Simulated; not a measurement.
# NaBeH2Cd, B3LYP: a self-consistent calculation at fixed positions

Program: an electronic-structure code (development build), plane waves with its own PAW datasets. The cell is a crystal's, with a point defect. It was generated, and needn't be a real material.

## Input

Lengths are in Å, energies in eV and positions fractional. Keys for the starting density, mixing and convergence are left out.

```yaml
crystal:
  lattice:
    - [3.575735, -0.01598, 0.067791]
    - [-0.01598, 3.611025, 0.010888]
    - [0.067791, 0.010888, 3.627326]
  atoms:
    - { symbol: Na, position: [0.499399, 0.498931, 0.487009] }
    - { symbol: Be, position: [0.976481, 0.004269, 0.992942] }
    - { symbol: H, position: [0.009993, 0.010804, 0.504901] }
    - { symbol: Cd, position: [0.510908, 0.998679, 0.984273] }
    - { symbol: H, position: [0.994106, 0.488496, 0.997585] }
kpoints:
  mp_grid: { grid: [3, 3, 3], shift: [0, 0, 0] }
magnetization:
  spin_polarized: false
scf:
  occupations: { method: fermi_dirac }
hamiltonian:
  pseudopotentials: { kind: paw }
  xc: b3lyp
basis:
  ecutwfc: 420
```

## Result

The hybrid ran on the mesh above. Its free energy and density were then corrected to a 5×5×5 mesh, by adding the change that a BLYP run showed between the two meshes.

- Free energy: -9875.3474 eV per cell, -1975.0695 eV per atom (its zero depends on the PAW datasets)
- Valence electrons: 33
- k-points at the start of the run: 14
- Spin: not polarised

Electrons near each atom are the smooth valence density's integral over a sphere (radii in Å: Na 1.40, Be 1.31, H 0.66, Cd 1.40). The spheres may overlap, only waves up to 11 Å⁻¹ are summed, and the values aren't ionic charges.

| Atom | Electrons |
|---|---|
| Na 1 | 8.66 |
| Be 2 | 4.78 |
| H 3 | 0.63 |
| Cd 4 | 19.57 |
| H 5 | 0.63 |

Long-wave Fourier components of the smooth valence density, as its integral over the cell times exp(-iG·r), in electrons:

| h k l | d, Å | Re | Im |
|---|---|---|---|
| 0 0 1 | 3.625 | 8.86 | 0.97 |
| 0 1 0 | 3.611 | 8.87 | -0.06 |
| 1 0 0 | 3.574 | -19.5 | 1.13 |
| 1 0 1 | 2.594 | -5.40 | 0.39 |
| 0 1 1 | 2.566 | 17.2 | 1.83 |
| 1 -1 0 | 2.552 | -5.26 | 1.04 |
| 0 1 -1 | 2.550 | 17.1 | -1.58 |
| 1 1 0 | 2.529 | -5.22 | 0.68 |
| 1 0 -1 | 2.498 | -5.04 | 1.54 |
| 1 -1 1 | 2.109 | -16.1 | -0.54 |
| 1 1 1 | 2.105 | -16.1 | -0.82 |
| 1 -1 -1 | 2.065 | -15.7 | 2.17 |
| 1 1 -1 | 2.044 | -15.5 | 1.89 |
| 0 0 2 | 1.813 | 13.5 | 2.34 |

This state isn't known to be the ground state.
